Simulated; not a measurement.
# Co2Bi4O8, PBE +U: a self-consistent calculation at fixed positions

Program: an electronic-structure code (development build), plane waves with its own PAW datasets. The cell is a known structure type with other elements put in, then strained and with its atoms displaced. It was generated, and needn't be a real material.

## Input

Lengths are in Å, energies in eV and positions fractional. Keys for the starting density, mixing and convergence are left out.

```yaml
crystal:
  lattice:
    - [0.06946, -0.112734, 5.882485]
    - [4.404236, -4.257103, 3.074197]
    - [4.334562, 4.256889, -2.972821]
  atoms:
    - { symbol: Co, position: [0.224603, 0.982801, 0.992603], spin: 3.0 }
    - { symbol: Co, position: [0.665882, 0.00194, 0.001817], spin: 3.0 }
    - { symbol: Bi, position: [0.344564, 0.825207, 0.507861] }
    - { symbol: Bi, position: [0.170772, 0.509733, 0.864502] }
    - { symbol: Bi, position: [0.653267, 0.138988, 0.469271] }
    - { symbol: Bi, position: [0.820302, 0.505732, 0.147132] }
    - { symbol: O, position: [0.807602, 0.921357, 0.288963] }
    - { symbol: O, position: [0.730052, 0.697724, 0.877885] }
    - { symbol: O, position: [0.44417, 0.113992, 0.710442] }
    - { symbol: O, position: [0.565924, 0.291935, 0.12268] }
    - { symbol: O, position: [0.272067, 0.09478, 0.312811] }
    - { symbol: O, position: [0.368894, 0.705874, 0.110365] }
    - { symbol: O, position: [0.071116, 0.88847, 0.689009] }
    - { symbol: O, position: [0.985185, 0.290861, 0.916616] }
kpoints:
  mp_grid: { grid: [4, 3, 3], shift: [0.5, 0.5, 0.5] }
magnetization:
  spin_polarized: true
scf:
  occupations: { method: fermi_dirac }
  lower_state_search: "off"
hamiltonian:
  pseudopotentials: { kind: paw }
  xc: pbe
  hubbard:
    projectors: all-electron-ortho-atomic
    sites: [{ l: d, u_eff: 2.38, site: 0 }, { l: d, u_eff: 2.38, site: 1 }]
basis:
  ecutwfc: 420
```

## Result

- Free energy: -64367.6280 eV per cell, -4597.6877 eV per atom (its zero depends on the PAW datasets)
- Energy extrapolated to zero smearing: -64367.6248 eV per cell
- Valence electrons: 142
- k-points at the start of the run: 18
- Spin: collinear
- Total spin moment of the cell: about 4.0 μB

Electrons near each atom are the smooth valence density's integral over a sphere (radii in Å: Co 1.39, Bi 1.40, O 0.95). The spheres may overlap, only waves up to 11 Å⁻¹ are summed, and the values aren't ionic charges. The spin moments are the program's own, from other spheres that don't overlap.

| Atom | Electrons | Spin moment, μB |
|---|---|---|
| Co 1 | 17.01 | 2.23 |
| Co 2 | 17.41 | 1.03 |
| Bi 3 | 12.65 | 0.00 |
| Bi 4 | 12.73 | 0.00 |
| Bi 5 | 13.08 | 0.00 |
| Bi 6 | 12.75 | 0.00 |
| O 7 | 5.82 | 0.03 |
| O 8 | 5.66 | -0.01 |
| O 9 | 5.60 | 0.03 |
| O 10 | 5.65 | -0.02 |
| O 11 | 5.66 | 0.04 |
| O 12 | 5.71 | 0.04 |
| O 13 | 5.66 | 0.06 |
| O 14 | 5.65 | 0.04 |

Long-wave Fourier components of the smooth valence density, as its integral over the cell times exp(-iG·r), in electrons:

| h k l | d, Å | Re | Im |
|---|---|---|---|
| 0 0 1 | 6.056 | 32.5 | -2.50 |
| 0 1 0 | 6.052 | 31.9 | 3.36 |
| 1 1 0 | 4.931 | -6.69 | -1.49 |
| 1 1 -1 | 4.905 | -7.07 | -2.75 |
| 1 0 -1 | 4.825 | -6.60 | -4.75 |
| 1 0 0 | 4.730 | -10.6 | -2.04 |
| 0 1 1 | 4.369 | -9.31 | -0.82 |
| 0 1 -1 | 4.198 | -1.92 | 1.11 |
| 1 2 0 | 3.294 | 18.0 | 12.9 |
| 1 2 -1 | 3.248 | -19.7 | -11.2 |
| 1 1 1 | 3.240 | -17.4 | -10.7 |
| 1 0 -2 | 3.232 | -19.2 | -11.1 |
| 1 1 -2 | 3.219 | 15.8 | 8.06 |
| 1 -1 -1 | 3.179 | 8.99 | 3.85 |

This state isn't known to be the ground state.
